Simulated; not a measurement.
# Na2Hg4, r2SCAN with spin-orbit coupling: a self-consistent calculation at fixed positions

Program: an electronic-structure code (development build), plane waves with its own PAW datasets. The cell is a crystal's, with a point defect. It was generated, and needn't be a real material.

## Input

Lengths are in Å, energies in eV and positions fractional. Keys for the starting density, mixing and convergence are left out.

```yaml
crystal:
  lattice:
    - [2.447887, 4.246092, -0.027769]
    - [-2.509816, 4.281847, -0.017485]
    - [-0.013212, -0.033566, 6.294127]
  atoms:
    - { symbol: Na, position: [0.321733, 0.326698, 0.258219] }
    - { symbol: Hg, position: [0.343752, 0.307644, 0.766657] }
    - { symbol: Hg, position: [0.666767, 0.686363, 0.230698] }
    - { symbol: Hg, position: [0.668708, 0.650506, 0.751232] }
    - { symbol: Hg, position: [0.994155, 0.988861, 0.026819] }
    - { symbol: Na, position: [0.992461, 0.009265, 0.499559] }
kpoints:
  mp_grid: { grid: [4, 4, 3], shift: [0.0, 0.5, 0.0] }
magnetization:
  noncollinear: true
  spin_orbit: true
scf:
  occupations: { method: fermi_dirac }
hamiltonian:
  pseudopotentials: { kind: paw_fr }
  xc: r2scan
basis:
  ecutwfc: 500
```

## Result

- Free energy: -58189.9608 eV per cell, -9698.3268 eV per atom (its zero depends on the PAW datasets)
- Energy extrapolated to zero smearing: -58189.9469 eV per cell
- Valence electrons: 98
- k-points at the start of the run: 24
- Spin: spinor wavefunctions, with every site's spin moment under 0.01 μB

Electrons near each atom are the smooth valence density's integral over a sphere (radii in Å: Na 1.40, Hg 1.40). The spheres may overlap, only waves up to 11 Å⁻¹ are summed, and the values aren't ionic charges.

| Atom | Electrons |
|---|---|
| Na 1 | 8.40 |
| Hg 2 | 18.64 |
| Hg 3 | 18.65 |
| Hg 4 | 18.63 |
| Hg 5 | 18.59 |
| Na 6 | 8.29 |

Long-wave Fourier components of the smooth valence density, as its integral over the cell times exp(-iG·r), in electrons:

| h k l | d, Å | Re | Im |
|---|---|---|---|
| 0 0 1 | 6.294 | 13.1 | 6.67 |
| 0 1 0 | 4.313 | -1.21 | 6.59 |
| 1 1 0 | 4.263 | -6.54 | -6.38 |
| 1 0 0 | 4.259 | -4.30 | 8.42 |
| 0 1 -1 | 3.561 | -2.77 | 8.91 |
| 0 1 1 | 3.555 | 14.4 | -5.00 |
| 1 1 -1 | 3.547 | 9.04 | 4.88 |
| 1 0 -1 | 3.542 | 0.07 | 7.88 |
| 1 0 1 | 3.513 | 10.5 | -6.19 |
| 1 1 1 | 3.512 | 1.21 | -2.79 |
| 0 0 2 | 3.147 | -26.1 | -3.91 |
| 1 1 -2 | 2.545 | 40.4 | 9.17 |
| 0 1 -2 | 2.544 | 27.9 | 1.09 |
| 1 0 -2 | 2.542 | 30.4 | 0.46 |

This state isn't known to be the ground state.
